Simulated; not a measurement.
# CoHO2Ca2, a composed functional: a self-consistent calculation at fixed positions

Program: an electronic-structure code (development build), plane waves with its own PAW datasets. The cell is a crystal's, with a point defect. It was generated, and needn't be a real material.

## Input

Lengths are in Å, energies in eV and positions fractional. Keys for the starting density, mixing and convergence are left out.

```yaml
crystal:
  lattice:
    - [2.484916, 2.224766, -0.012212]
    - [2.542205, -2.28552, 0.09284]
    - [1.417696, 0.228097, -10.768218]
  atoms:
    - { symbol: Co, position: [0.713544, 0.695009, 0.490122] }
    - { symbol: H, position: [0.186636, 0.191232, 0.498447] }
    - { symbol: O, position: [0.844298, 0.823133, 0.319852] }
    - { symbol: Ca, position: [0.31677, 0.317048, 0.274677] }
    - { symbol: Ca, position: [0.175141, 0.190123, 0.720612] }
    - { symbol: O, position: [0.7192, 0.71115, 0.66286] }
kpoints:
  mp_grid: { grid: [6, 5, 2], shift: [0.0, 0.0, 0.5] }
magnetization:
  spin_polarized: false
scf:
  occupations: { method: methfessel_paxton, width: 0.1004 }
  lower_state_search: "off"
hamiltonian:
  pseudopotentials: { kind: paw }
  xc: { exchange: r2scan, correlation: pbesol }
basis:
  ecutwfc: 500
```

## Result

- Free energy: -9944.7603 eV per cell, -1657.4601 eV per atom (its zero depends on the PAW datasets)
- Energy extrapolated to zero smearing: -9944.7613 eV per cell
- Valence electrons: 50
- k-points at the start of the run: 30
- Spin: not polarised

Electrons near each atom are the smooth valence density's integral over a sphere (radii in Å: Co 1.39, H 0.66, O 0.95, Ca 1.40). The spheres may overlap, only waves up to 11 Å⁻¹ are summed, and the values aren't ionic charges.

| Atom | Electrons |
|---|---|
| Co 1 | 16.66 |
| H 2 | 0.58 |
| O 3 | 5.73 |
| Ca 4 | 8.51 |
| Ca 5 | 8.44 |
| O 6 | 5.71 |

Long-wave Fourier components of the smooth valence density, as its integral over the cell times exp(-iG·r), in electrons:

| h k l | d, Å | Re | Im |
|---|---|---|---|
| 0 0 1 | 10.781 | -26.3 | -1.39 |
| 0 0 2 | 5.391 | -4.96 | 0.81 |
| 0 0 3 | 3.594 | 2.40 | -0.58 |
| 0 1 0 | 3.397 | -3.49 | 9.68 |
| 1 0 0 | 3.296 | -0.62 | 9.98 |
| 0 1 1 | 3.281 | 4.58 | -12.0 |
| 1 0 1 | 3.253 | 2.08 | -12.3 |
| 0 1 -1 | 3.199 | 3.06 | -15.6 |
| 1 0 -1 | 3.059 | 1.64 | -15.7 |
| 1 0 2 | 2.960 | -4.60 | 17.0 |
| 0 1 2 | 2.933 | -5.41 | 16.3 |
| 0 1 -2 | 2.818 | -3.44 | 14.9 |
| 0 0 4 | 2.695 | 17.2 | 2.78 |
| 1 0 -2 | 2.684 | -3.10 | 14.6 |

This state isn't known to be the ground state.
